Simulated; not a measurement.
# Tl6Y2, HSE06: a self-consistent calculation at fixed positions

Program: an electronic-structure code (development build), plane waves with its own PAW datasets. The cell is a known structure type with other elements put in, at an estimated volume. It was generated, and needn't be a real material.

## Input

Lengths are in Å, energies in eV and positions fractional. Keys for the starting density, mixing and convergence are left out.

```yaml
crystal:
  lattice:
    - [3.762659, 5.542281, 0.0]
    - [3.762659, -5.542281, 0.0]
    - [0.0, 0.0, -5.028473]
  atoms:
    - { symbol: Tl, position: [0.3079, 0.1179, 0.75] }
    - { symbol: Tl, position: [0.6921, 0.8821, 0.25] }
    - { symbol: Tl, position: [0.1179, 0.3079, 0.25] }
    - { symbol: Tl, position: [0.8821, 0.6921, 0.75] }
    - { symbol: "Y", position: [0.3679, 0.6321, 0.75] }
    - { symbol: "Y", position: [0.6321, 0.3679, 0.25] }
    - { symbol: Tl, position: [0.8249, 0.1751, 0.75] }
    - { symbol: Tl, position: [0.1751, 0.8249, 0.25] }
kpoints:
  mp_grid: { grid: [2, 2, 2], shift: [0, 0, 0] }
magnetization:
  spin_polarized: false
scf:
  occupations: { method: fermi_dirac }
hamiltonian:
  pseudopotentials: { kind: paw }
  xc: hse06
basis:
  ecutwfc: 420
```

## Result

The hybrid ran on the mesh above. Its free energy and density were then corrected to a 3×3×4 mesh, by adding the change that a PBE run showed between the two meshes.

- Free energy: -76389.2292 eV per cell, -9548.6536 eV per atom (its zero depends on the PAW datasets)
- Valence electrons: 100
- k-points at the start of the run: 6
- Spin: not polarised

Electrons near each atom are the smooth valence density's integral over a sphere (radii in Å: Tl 1.40, Y 1.40). The spheres may overlap, only waves up to 11 Å⁻¹ are summed, and the values aren't ionic charges.

| Atom | Electrons |
|---|---|
| Tl 1 | 11.37 |
| Tl 2 | 11.37 |
| Tl 3 | 11.37 |
| Tl 4 | 11.37 |
| Y 5 | 8.75 |
| Y 6 | 8.75 |
| Tl 7 | 11.36 |
| Tl 8 | 11.36 |

Long-wave Fourier components of the smooth valence density, as its integral over the cell times exp(-iG·r), in electrons:

| h k l | d, Å | Re | Im |
|---|---|---|---|
| 1 0 0 | 6.226 | 6.44 | 0.00 |
| 0 1 0 | 6.226 | 6.44 | 0.00 |
| 1 -1 0 | 5.542 | 1.65 | 0.00 |
| 0 1 1 | 3.912 | 1.26 | 0.00 |
| 0 1 -1 | 3.912 | -1.26 | 0.00 |
| 1 0 1 | 3.912 | -1.26 | 0.00 |
| 1 0 -1 | 3.912 | 1.26 | 0.00 |
| 1 1 0 | 3.763 | -0.51 | 0.00 |
| 1 -1 1 | 3.724 | 5.10 | 0.00 |
| 1 -1 -1 | 3.724 | -5.10 | 0.00 |
| 2 -1 0 | 3.317 | -7.68 | 0.00 |
| 1 -2 0 | 3.317 | -7.68 | 0.00 |
| 2 0 0 | 3.113 | -19.0 | 0.00 |
| 0 2 0 | 3.113 | -19.0 | 0.00 |

This state isn't known to be the ground state.
